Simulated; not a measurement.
# F3RbCr, a composed functional: a self-consistent calculation at fixed positions

Program: an electronic-structure code (development build), plane waves with its own PAW datasets. The cell is a known structure type with other elements put in, at an estimated volume. It was generated, and needn't be a real material.

## Input

Lengths are in Å, energies in eV and positions fractional. Keys for the starting density, mixing and convergence are left out.

```yaml
crystal:
  lattice:
    - [4.22773407, 0.0, 0.0]
    - [0.0, 4.22773407, 0.0]
    - [0.0, 0.0, 4.22773407]
  atoms:
    - { symbol: F, position: [0.5, 0.0, 0.0], spin: 0.0 }
    - { symbol: F, position: [0.0, 0.5, 0.0], spin: 0.0 }
    - { symbol: F, position: [0.0, 0.0, 0.5], spin: 0.0 }
    - { symbol: Rb, position: [0.5, 0.5, 0.5], spin: 0.0 }
    - { symbol: Cr, position: [0.0, 0.0, 0.0], spin: 3.0 }
kpoints:
  mp_grid: { grid: [3, 3, 3], shift: [0, 0, 0] }
magnetization:
  spin_polarized: true
scf:
  occupations: { method: fermi_dirac }
hamiltonian:
  pseudopotentials: { kind: paw }
  xc:
    exchange: pbe
    correlation: pbe
    exx: { coeff: 0.117, omega: 0.291 }
basis:
  ecutwfc: 420
```

## Result

The hybrid ran on the mesh above. Its free energy and density were then corrected to a 4×4×4 mesh, by adding the change that a PBE run showed between the two meshes.

- Free energy: -9074.9366 eV per cell, -1814.9873 eV per atom (its zero depends on the PAW datasets)
- Valence electrons: 44
- k-points at the start of the run: 4
- Spin: collinear
- Total spin moment of the cell: about 4.0 μB

Electrons near each atom are the smooth valence density's integral over a sphere (radii in Å: F 0.96, Rb 1.40, Cr 1.40). The spheres may overlap, only waves up to 11 Å⁻¹ are summed, and the values aren't ionic charges. The spin moments are the program's own, from other spheres that don't overlap.

| Atom | Electrons | Spin moment, μB |
|---|---|---|
| F 1 | 6.73 | 0.01 |
| F 2 | 6.73 | 0.01 |
| F 3 | 6.73 | 0.01 |
| Rb 4 | 7.47 | 0.00 |
| Cr 5 | 13.18 | 3.29 |

Long-wave Fourier components of the smooth valence density, as the integral over the cell of the density times exp(-iG·r), in electrons:

| h k l | d, Å | Re | Im |
|---|---|---|---|
| 0 0 1 | 4.228 | 11.5 | 0.00 |
| 0 1 0 | 4.228 | 11.5 | 0.00 |
| 1 0 0 | 4.228 | 11.5 | 0.00 |
| 0 1 1 | 2.990 | 7.99 | 0.00 |
| 0 1 -1 | 2.990 | 7.99 | 0.00 |
| 1 0 1 | 2.990 | 7.99 | 0.00 |
| 1 0 -1 | 2.990 | 7.99 | 0.00 |
| 1 1 0 | 2.990 | 7.99 | 0.00 |
| 1 -1 0 | 2.990 | 7.99 | 0.00 |
| 1 1 1 | 2.441 | -9.35 | 0.00 |
| 1 1 -1 | 2.441 | -9.35 | 0.00 |
| 1 -1 1 | 2.441 | -9.35 | 0.00 |
| 1 -1 -1 | 2.441 | -9.35 | 0.00 |
| 0 0 2 | 2.114 | 22.1 | 0.00 |

This state isn't known to be the ground state. The atoms' spin moments are those before the correction to the finer mesh. A hybrid can settle in a wrong state on a partly filled d or f shell, so these values are doubtful.
